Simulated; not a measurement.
# HgSi2Rh2, a composed functional: a self-consistent calculation at fixed positions

Program: an electronic-structure code (development build), plane waves with its own PAW datasets. The cell is a known structure type with other elements put in, then strained and with its atoms displaced. It was generated, and needn't be a real material.

## Input

Lengths are in Å, energies in eV and positions fractional. Keys for the starting density, mixing and convergence are left out.

```yaml
crystal:
  lattice:
    - [-0.005721, 3.87015, 0.006614]
    - [3.85343, -0.005721, 0.006301]
    - [1.916017, 1.923988, -4.790759]
  atoms:
    - { symbol: Hg, position: [0.991617, 0.009522, 0.985498] }
    - { symbol: Si, position: [0.374668, 0.340611, 0.2442] }
    - { symbol: Si, position: [0.600305, 0.599019, 0.762418] }
    - { symbol: Rh, position: [0.73541, 0.25821, 0.50278] }
    - { symbol: Rh, position: [0.257025, 0.79871, 0.494114] }
kpoints:
  mp_grid: { grid: [3, 3, 2], shift: [0, 0, 0] }
magnetization:
  spin_polarized: false
scf:
  occupations: { method: fermi_dirac }
hamiltonian:
  pseudopotentials: { kind: paw }
  xc:
    exchange: hjs_pbesol
    correlation: pbesol
    exx: { coeff: 0.233, omega: 0.184 }
basis:
  ecutwfc: 420
```

## Result

The hybrid ran on the mesh above. Its free energy and density were then corrected to a 5×5×4 mesh, by adding the change that a PBEsol run showed between the two meshes.

- Free energy: -27672.7374 eV per cell, -5534.5475 eV per atom (its zero depends on the PAW datasets)
- Valence electrons: 62
- k-points at the start of the run: 10
- Spin: not polarised

Electrons near each atom are the smooth valence density's integral over a sphere (radii in Å: Hg 1.40, Si 1.40, Rh 1.40). The spheres may overlap, only waves up to 11 Å⁻¹ are summed, and the values aren't ionic charges.

| Atom | Electrons |
|---|---|
| Hg 1 | 18.61 |
| Si 2 | 4.64 |
| Si 3 | 4.24 |
| Rh 4 | 16.94 |
| Rh 5 | 17.03 |

Long-wave Fourier components of the smooth valence density, as its integral over the cell times exp(-iG·r), in electrons:

| h k l | d, Å | Re | Im |
|---|---|---|---|
| 0 0 1 | 4.797 | -11.6 | 1.19 |
| 1 0 0 | 3.593 | 10.0 | 0.51 |
| 1 0 1 | 3.585 | 12.8 | 1.94 |
| 0 1 0 | 3.580 | 15.0 | -1.83 |
| 0 1 1 | 3.572 | 9.28 | 0.44 |
| 1 -1 0 | 2.735 | -6.32 | -2.93 |
| 1 1 1 | 2.727 | -6.25 | 4.26 |
| 1 0 -1 | 2.470 | 12.6 | -0.30 |
| 0 1 -1 | 2.465 | 8.12 | -0.87 |
| 1 0 2 | 2.461 | 10.4 | 2.40 |
| 0 1 2 | 2.457 | 12.0 | 1.18 |
| 0 0 2 | 2.399 | 26.1 | 2.20 |
| 1 -1 -1 | 2.376 | 26.6 | 3.50 |
| 1 -1 1 | 2.376 | 26.1 | 5.61 |

This state isn't known to be the ground state.
